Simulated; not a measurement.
# Ir8Mo4, PBE: a self-consistent calculation at fixed positions

Program: an electronic-structure code (development build), plane waves with its own PAW datasets. The cell is disordered. It was generated, and needn't be a real material.

## Input

Lengths are in Å, energies in eV and positions fractional. Keys for the starting density, mixing and convergence are left out.

```yaml
crystal:
  lattice:
    - [5.638957, 0.253252, -0.154725]
    - [1.70157, 6.140677, -0.847127]
    - [-0.376155, -0.064559, 4.785082]
  atoms:
    - { symbol: Ir, position: [0.959528, 0.638887, 0.227994] }
    - { symbol: Ir, position: [0.814168, 0.295482, 0.154395] }
    - { symbol: Ir, position: [0.689251, 0.987265, 0.405261] }
    - { symbol: Ir, position: [0.724539, 0.331741, 0.633933] }
    - { symbol: Ir, position: [0.551241, 0.099732, 0.890762] }
    - { symbol: Ir, position: [0.09717, 0.93419, 0.683961] }
    - { symbol: Ir, position: [0.42846, 0.671877, 0.435119] }
    - { symbol: Ir, position: [0.806447, 0.695019, 0.684194] }
    - { symbol: Mo, position: [0.476768, 0.647715, 0.936047] }
    - { symbol: Mo, position: [0.322671, 0.327274, 0.324875] }
    - { symbol: Mo, position: [0.184366, 0.414187, 0.822987] }
    - { symbol: Mo, position: [0.189282, 0.985147, 0.196725] }
kpoints:
  mp_grid: { grid: [4, 3, 4], shift: [0.5, 0.5, 0.0] }
magnetization:
  spin_polarized: false
scf:
  occupations: { method: fermi_dirac }
  lower_state_search: "off"
hamiltonian:
  pseudopotentials: { kind: paw }
  xc: pbe
basis:
  ecutwfc: 420
```

## Result

- Free energy: -115294.1211 eV per cell, -9607.8434 eV per atom (its zero depends on the PAW datasets)
- Energy extrapolated to zero smearing: -115293.9555 eV per cell
- Valence electrons: 192
- k-points at the start of the run: 24
- Spin: not polarised

Electrons near each atom are the smooth valence density's integral over a sphere (radii in Å: Ir 1.40, Mo 1.40). The spheres may overlap, only waves up to 11 Å⁻¹ are summed, and the values aren't ionic charges.

| Atom | Electrons |
|---|---|
| Ir 1 | 16.77 |
| Ir 2 | 16.70 |
| Ir 3 | 16.95 |
| Ir 4 | 17.00 |
| Ir 5 | 16.62 |
| Ir 6 | 16.56 |
| Ir 7 | 17.06 |
| Ir 8 | 17.07 |
| Mo 9 | 13.60 |
| Mo 10 | 13.56 |
| Mo 11 | 13.36 |
| Mo 12 | 13.39 |

Long-wave Fourier components of the smooth valence density, as its integral over the cell times exp(-iG·r), in electrons:

| h k l | d, Å | Re | Im |
|---|---|---|---|
| 0 1 0 | 6.050 | -3.76 | 3.62 |
| 1 0 0 | 5.358 | -5.42 | 14.2 |
| 1 1 0 | 4.783 | 6.31 | 4.98 |
| 0 0 1 | 4.726 | -10.1 | -0.02 |
| 0 1 -1 | 4.006 | 0.70 | -11.6 |
| 1 1 -1 | 3.674 | -5.93 | -5.90 |
| 1 0 -1 | 3.652 | 7.19 | -4.20 |
| 1 -1 0 | 3.522 | -7.34 | -5.90 |
| 0 1 1 | 3.495 | -5.84 | -11.5 |
| 1 0 1 | 3.446 | -5.31 | -12.1 |
| 1 1 1 | 3.118 | -6.34 | -2.29 |
| 1 2 0 | 3.054 | 15.2 | 0.78 |
| 0 2 0 | 3.025 | -4.09 | -3.93 |
| 1 -1 1 | 2.884 | -4.90 | 4.36 |

This state isn't known to be the ground state.
